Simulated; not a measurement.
# Ti5LuAl2, r2SCAN: a self-consistent calculation at fixed positions

Program: an electronic-structure code (development build), plane waves with its own PAW datasets. The cell is a crystal's, with a point defect. It was generated, and needn't be a real material.

## Input

Lengths are in Å, energies in eV and positions fractional. Keys for the starting density, mixing and convergence are left out.

```yaml
crystal:
  lattice:
    - [3.027479, 5.212974, 0.030824]
    - [-3.163216, 5.291342, 0.022652]
    - [0.006612, 0.024982, 4.909402]
  atoms:
    - { symbol: Ti, position: [0.800602, 0.335473, 0.195245] }
    - { symbol: Ti, position: [0.630673, 0.194002, 0.733099] }
    - { symbol: Ti, position: [0.828373, 0.860298, 0.278678] }
    - { symbol: Ti, position: [0.14839, 0.638764, 0.727373] }
    - { symbol: Lu, position: [0.324579, 0.839872, 0.216448] }
    - { symbol: Ti, position: [0.167466, 0.16679, 0.729173] }
    - { symbol: Al, position: [0.346554, 0.352723, 0.242995] }
    - { symbol: Al, position: [0.654196, 0.637374, 0.762531] }
kpoints:
  mp_grid: { grid: [4, 4, 4], shift: [0.5, 0.0, 0.0] }
magnetization:
  spin_polarized: false
scf:
  occupations: { method: cold, width: 0.0305 }
  lower_state_search: "off"
hamiltonian:
  pseudopotentials: { kind: paw }
  xc: r2scan
basis:
  ecutwfc: 500
```

## Result

- Free energy: -28346.4800 eV per cell, -3543.3100 eV per atom (its zero depends on the PAW datasets)
- Energy extrapolated to zero smearing: -28346.4803 eV per cell
- Valence electrons: 91
- k-points at the start of the run: 32
- Spin: not polarised

Electrons near each atom are the smooth valence density's integral over a sphere (radii in Å: Ti 1.40, Lu 1.40, Al 1.40). The spheres may overlap, only waves up to 11 Å⁻¹ are summed, and the values aren't ionic charges.

| Atom | Electrons |
|---|---|
| Ti 1 | 10.78 |
| Ti 2 | 10.75 |
| Ti 3 | 10.69 |
| Ti 4 | 10.72 |
| Lu 5 | 23.03 |
| Ti 6 | 10.68 |
| Al 7 | 2.13 |
| Al 8 | 2.09 |

Long-wave Fourier components of the smooth valence density, as its integral over the cell times exp(-iG·r), in electrons:

| h k l | d, Å | Re | Im |
|---|---|---|---|
| 0 1 0 | 5.393 | 12.6 | 6.93 |
| 1 0 0 | 5.273 | 0.05 | -10.4 |
| 1 1 0 | 5.251 | 14.7 | -6.88 |
| 0 0 1 | 4.909 | 2.52 | -10.6 |
| 0 1 1 | 3.635 | 21.9 | -8.92 |
| 0 1 -1 | 3.625 | -22.8 | 10.2 |
| 1 0 1 | 3.607 | 1.83 | 4.53 |
| 1 1 1 | 3.604 | -16.3 | -18.1 |
| 1 0 -1 | 3.580 | -6.49 | -6.27 |
| 1 1 -1 | 3.568 | 24.8 | 2.00 |
| 1 -1 0 | 3.095 | -22.9 | -4.29 |
| 1 2 0 | 3.081 | -2.30 | -3.61 |
| 2 1 0 | 3.014 | -24.2 | 3.42 |
| 0 2 0 | 2.696 | -20.9 | 10.4 |

This state isn't known to be the ground state.
